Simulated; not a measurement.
# Mn2Ge2O6, PBEsol: a self-consistent calculation at fixed positions

Program: an electronic-structure code (development build), plane waves with its own PAW datasets. The cell is strained, with displaced atoms. It was generated, and needn't be a real material.

## Input

Lengths are in Å, energies in eV and positions fractional. Keys for the starting density, mixing and convergence are left out.

```yaml
crystal:
  lattice:
    - [4.986376, 0.003732, -0.045181]
    - [-2.489956, 4.392486, 0.045862]
    - [-2.535128, 1.488503, 4.817658]
  atoms:
    - { symbol: Mn, position: [0.353727, 0.65074, 0.068215] }
    - { symbol: Mn, position: [0.614239, 0.378032, 0.897353] }
    - { symbol: Ge, position: [0.139905, 0.821584, 0.472534] }
    - { symbol: Ge, position: [0.821448, 0.151242, 0.505305] }
    - { symbol: O, position: [0.604957, 0.871377, 0.73201] }
    - { symbol: O, position: [0.185852, 0.011133, 0.745177] }
    - { symbol: O, position: [0.966687, 0.459796, 0.698453] }
    - { symbol: O, position: [0.481823, 0.288116, 0.248179] }
    - { symbol: O, position: [0.812196, 0.009899, 0.274884] }
    - { symbol: O, position: [0.050224, 0.57536, 0.254878] }
kpoints:
  mp_grid: { grid: [4, 4, 4], shift: [0.0, 0.5, 0.5] }
magnetization:
  spin_polarized: false
scf:
  occupations: { method: fermi_dirac }
  lower_state_search: "off"
hamiltonian:
  pseudopotentials: { kind: paw }
  xc: pbesol
basis:
  ecutwfc: 420
```

## Result

- Free energy: -19603.3329 eV per cell, -1960.3333 eV per atom (its zero depends on the PAW datasets)
- Energy extrapolated to zero smearing: -19603.1155 eV per cell
- Valence electrons: 94
- k-points at the start of the run: 32
- Spin: not polarised

Electrons near each atom are the smooth valence density's integral over a sphere (radii in Å: Mn 1.40, Ge 1.40, O 0.95). The spheres may overlap, only waves up to 11 Å⁻¹ are summed, and the values aren't ionic charges.

| Atom | Electrons |
|---|---|
| Mn 1 | 14.59 |
| Mn 2 | 14.15 |
| Ge 3 | 14.12 |
| Ge 4 | 15.14 |
| O 5 | 5.77 |
| O 6 | 5.69 |
| O 7 | 5.77 |
| O 8 | 5.70 |
| O 9 | 5.78 |
| O 10 | 5.68 |

Long-wave Fourier components of the smooth valence density, as its integral over the cell times exp(-iG·r), in electrons:

| h k l | d, Å | Re | Im |
|---|---|---|---|
| 0 0 1 | 4.787 | -4.76 | 0.52 |
| 0 1 0 | 4.189 | -1.48 | 1.46 |
| 1 -1 -1 | 4.173 | 0.58 | -1.50 |
| 1 0 0 | 4.142 | 0.16 | 1.81 |
| 0 1 1 | 3.766 | -17.4 | 3.02 |
| 1 0 -1 | 3.731 | -19.1 | -2.65 |
| 1 -1 0 | 3.676 | -16.5 | -0.83 |
| 1 -1 -2 | 2.793 | -25.8 | -0.79 |
| 0 1 -1 | 2.766 | -24.6 | -0.40 |
| 1 0 1 | 2.752 | -28.4 | -6.22 |
| 1 1 0 | 2.527 | 28.7 | 7.90 |
| 1 -2 -1 | 2.524 | 23.8 | -0.04 |
| 2 -1 -1 | 2.493 | 23.6 | 4.83 |
| 0 1 2 | 2.416 | 8.75 | 4.83 |

This state isn't known to be the ground state.
